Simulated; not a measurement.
# SrH2, r2SCAN: a self-consistent calculation at fixed positions

Program: an electronic-structure code (development build), plane waves with its own PAW datasets. The cell is a known structure type with other elements put in, then strained and with its atoms displaced. It was generated, and needn't be a real material.

## Input

Lengths are in Å, energies in eV and positions fractional. Keys for the starting density, mixing and convergence are left out.

```yaml
crystal:
  lattice:
    - [0.003841, 2.636471, 2.643062]
    - [2.641851, 0.00325, 2.643653]
    - [2.642964, 2.638174, 0.002137]
  atoms:
    - { symbol: Sr, position: [0.031834, 0.024055, 0.936031] }
    - { symbol: H, position: [0.270683, 0.212967, 0.277378] }
    - { symbol: H, position: [0.794182, 0.720757, 0.696431] }
kpoints:
  mp_grid: { grid: [6, 6, 6], shift: [0.5, 0.0, 0.5] }
magnetization:
  spin_polarized: false
scf:
  occupations: { method: fermi_dirac, width: 0.0134 }
  lower_state_search: "off"
hamiltonian:
  pseudopotentials: { kind: paw }
  xc: r2scan
basis:
  ecutwfc: 500
```

## Result

- Free energy: -3587.9673 eV per cell, -1195.9891 eV per atom (its zero depends on the PAW datasets)
- Energy extrapolated to zero smearing: -3587.9673 eV per cell
- Valence electrons: 12
- k-points at the start of the run: 108
- Spin: not polarised

Electrons near each atom are the smooth valence density's integral over a sphere (radii in Å: Sr 1.40, H 0.66). The spheres may overlap, only waves up to 11 Å⁻¹ are summed, and the values aren't ionic charges.

| Atom | Electrons |
|---|---|
| Sr 1 | 8.24 |
| H 2 | 0.74 |
| H 3 | 0.73 |

Long-wave Fourier components of the smooth valence density, as the integral over the cell of the density times exp(-iG·r), in electrons:

| h k l | d, Å | Re | Im |
|---|---|---|---|
| 1 1 1 | 3.051 | 5.10 | 0.27 |
| 0 0 1 | 3.048 | 4.04 | 1.81 |
| 0 1 0 | 3.046 | 4.83 | -0.68 |
| 1 0 0 | 3.046 | 4.86 | -0.99 |
| 1 1 0 | 2.642 | 2.13 | -1.35 |
| 0 1 1 | 2.640 | 2.33 | 0.53 |
| 1 0 1 | 2.636 | 2.30 | 0.96 |
| 1 2 1 | 1.869 | 2.85 | 0.07 |
| 1 1 2 | 1.867 | 2.62 | 1.00 |
| 1 0 -1 | 1.867 | 2.48 | -1.36 |
| 2 1 1 | 1.867 | 2.86 | -0.40 |
| 0 1 -1 | 1.865 | 2.57 | -0.91 |
| 1 -1 0 | 1.864 | 2.80 | -0.47 |
| 2 2 1 | 1.594 | 0.97 | -0.30 |

This state isn't known to be the ground state.
